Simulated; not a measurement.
# TiS2Li, a composed functional: a self-consistent calculation at fixed positions

Program: an electronic-structure code (development build), plane waves with its own PAW datasets. The cell matches entry 1508368 of the Crystallography Open Database, at 0.978 times its volume per atom.

## Input

Lengths are in Å, energies in eV and positions fractional. Keys for the starting density, mixing and convergence are left out.

```yaml
crystal:
  lattice:
    - [3.383157, 0.0, 0.0]
    - [-1.691579, 2.929902, 0.0]
    - [0.0, 0.0, 5.657524]
  atoms:
    - { symbol: Ti, position: [0.0, 0.0, 0.0], spin: 1.0 }
    - { symbol: S, position: [0.3333, 0.6667, 0.25] }
    - { symbol: S, position: [0.6667, 0.3333, 0.75] }
    - { symbol: Li, position: [0.0, 0.0, 0.5] }
kpoints:
  mp_grid: { grid: [6, 6, 3], shift: [0, 0, 0] }
magnetization:
  spin_polarized: true
scf:
  occupations: { method: methfessel_paxton, width: 0.105 }
hamiltonian:
  pseudopotentials: { kind: paw }
  xc: { preset: r2scan0, exx: 0.385 }
basis:
  ecutwfc: 500
```

## Result

- Free energy: -4525.0623 eV per cell, -1131.2656 eV per atom (its zero depends on the PAW datasets)
- Energy extrapolated to zero smearing: -4525.0623 eV per cell
- Valence electrons: 27
- k-points at the start of the run: 34
- Spin: collinear
- Total spin moment of the cell: about 1.0 μB

Electrons near each atom are the smooth valence density's integral over a sphere (radii in Å: Ti 1.40, S 1.32, Li 1.40). The spheres may overlap, only waves up to 11 Å⁻¹ are summed, and the values aren't ionic charges. The spin moments are the program's own, from other spheres that don't overlap.

| Atom | Electrons | Spin moment, μB |
|---|---|---|
| Ti 1 | 11.15 | 0.77 |
| S 2 | 5.65 | 0.01 |
| S 3 | 5.65 | 0.01 |
| Li 4 | 3.28 | 0.00 |

Long-wave Fourier components of the smooth valence density, as its integral over the cell times exp(-iG·r), in electrons:

| h k l | d, Å | Re | Im |
|---|---|---|---|
| 0 0 1 | 5.657 | 7.57 | 0.00 |
| 1 0 0 | 2.930 | 6.39 | 0.00 |
| 0 1 0 | 2.930 | 6.39 | 0.00 |
| 1 -1 0 | 2.930 | 6.39 | 0.00 |
| 0 0 2 | 2.829 | 3.74 | 0.00 |
| 1 0 1 | 2.602 | 1.16 | 0.00 |
| 1 0 -1 | 2.602 | 8.18 | 0.00 |
| 0 1 1 | 2.602 | 8.18 | 0.00 |
| 0 1 -1 | 2.602 | 1.16 | 0.00 |
| 1 -1 1 | 2.602 | 8.18 | 0.00 |
| 1 -1 -1 | 2.602 | 1.16 | 0.00 |
| 1 0 2 | 2.035 | 7.10 | 0.00 |
| 1 0 -2 | 2.035 | 7.29 | 0.00 |
| 0 1 2 | 2.035 | 7.29 | 0.00 |

This state isn't known to be the ground state. A hybrid can settle in a wrong state on a partly filled d or f shell, so these values are doubtful.
